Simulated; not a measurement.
# Ba2S2, BLYP: a self-consistent calculation at fixed positions

Program: an electronic-structure code (development build), plane waves with its own PAW datasets. The cell is a known structure type with other elements put in, then strained and with its atoms displaced. It was generated, and needn't be a real material.

## Input

Lengths are in Å, energies in eV and positions fractional. Keys for the starting density, mixing and convergence are left out.

```yaml
crystal:
  lattice:
    - [2.355144, 3.630111, -0.112574]
    - [-2.274515, 3.58356, -0.097672]
    - [-0.024324, -0.198131, 7.361224]
  atoms:
    - { symbol: Ba, position: [0.350608, 0.301354, 0.992022] }
    - { symbol: Ba, position: [0.688965, 0.616208, 0.494754] }
    - { symbol: S, position: [0.340745, 0.316706, 0.38058] }
    - { symbol: S, position: [0.709442, 0.617241, 0.905699] }
kpoints:
  mp_grid: { grid: [5, 5, 3], shift: [0.5, 0.5, 0.5] }
magnetization:
  spin_polarized: false
scf:
  occupations: { method: fermi_dirac, width: 0.0176 }
  lower_state_search: "off"
hamiltonian:
  pseudopotentials: { kind: paw }
  xc: blyp
basis:
  ecutwfc: 420
```

## Result

- Free energy: -13754.3478 eV per cell, -3438.5870 eV per atom (its zero depends on the PAW datasets)
- Energy extrapolated to zero smearing: -13754.3478 eV per cell
- Valence electrons: 32
- k-points at the start of the run: 38
- Spin: not polarised

Electrons near each atom are the smooth valence density's integral over a sphere (radii in Å: Ba 1.40, S 1.32). The spheres may overlap, only waves up to 11 Å⁻¹ are summed, and the values aren't ionic charges.

| Atom | Electrons |
|---|---|
| Ba 1 | 7.65 |
| Ba 2 | 7.62 |
| S 3 | 5.64 |
| S 4 | 5.64 |

Long-wave Fourier components of the smooth valence density, as its integral over the cell times exp(-iG·r), in electrons:

| h k l | d, Å | Re | Im |
|---|---|---|---|
| 0 0 1 | 7.352 | 0.57 | -0.54 |
| 1 0 0 | 3.932 | -8.16 | 1.14 |
| 0 1 0 | 3.858 | -9.87 | -2.36 |
| 0 0 2 | 3.676 | 11.2 | 8.01 |
| 1 1 0 | 3.602 | -7.96 | -0.73 |
| 1 0 -1 | 3.519 | 3.32 | -3.53 |
| 0 1 -1 | 3.452 | 3.98 | -2.45 |
| 1 0 1 | 3.417 | -3.81 | -2.00 |
| 0 1 1 | 3.381 | -2.31 | -3.26 |
| 1 1 -1 | 3.309 | -4.08 | 2.53 |
| 1 1 1 | 3.166 | 2.13 | 2.88 |
| 1 0 -2 | 2.734 | -3.08 | 3.03 |
| 0 1 -2 | 2.696 | -4.48 | 2.24 |
| 1 1 -2 | 2.648 | -2.89 | 1.30 |

This state isn't known to be the ground state.
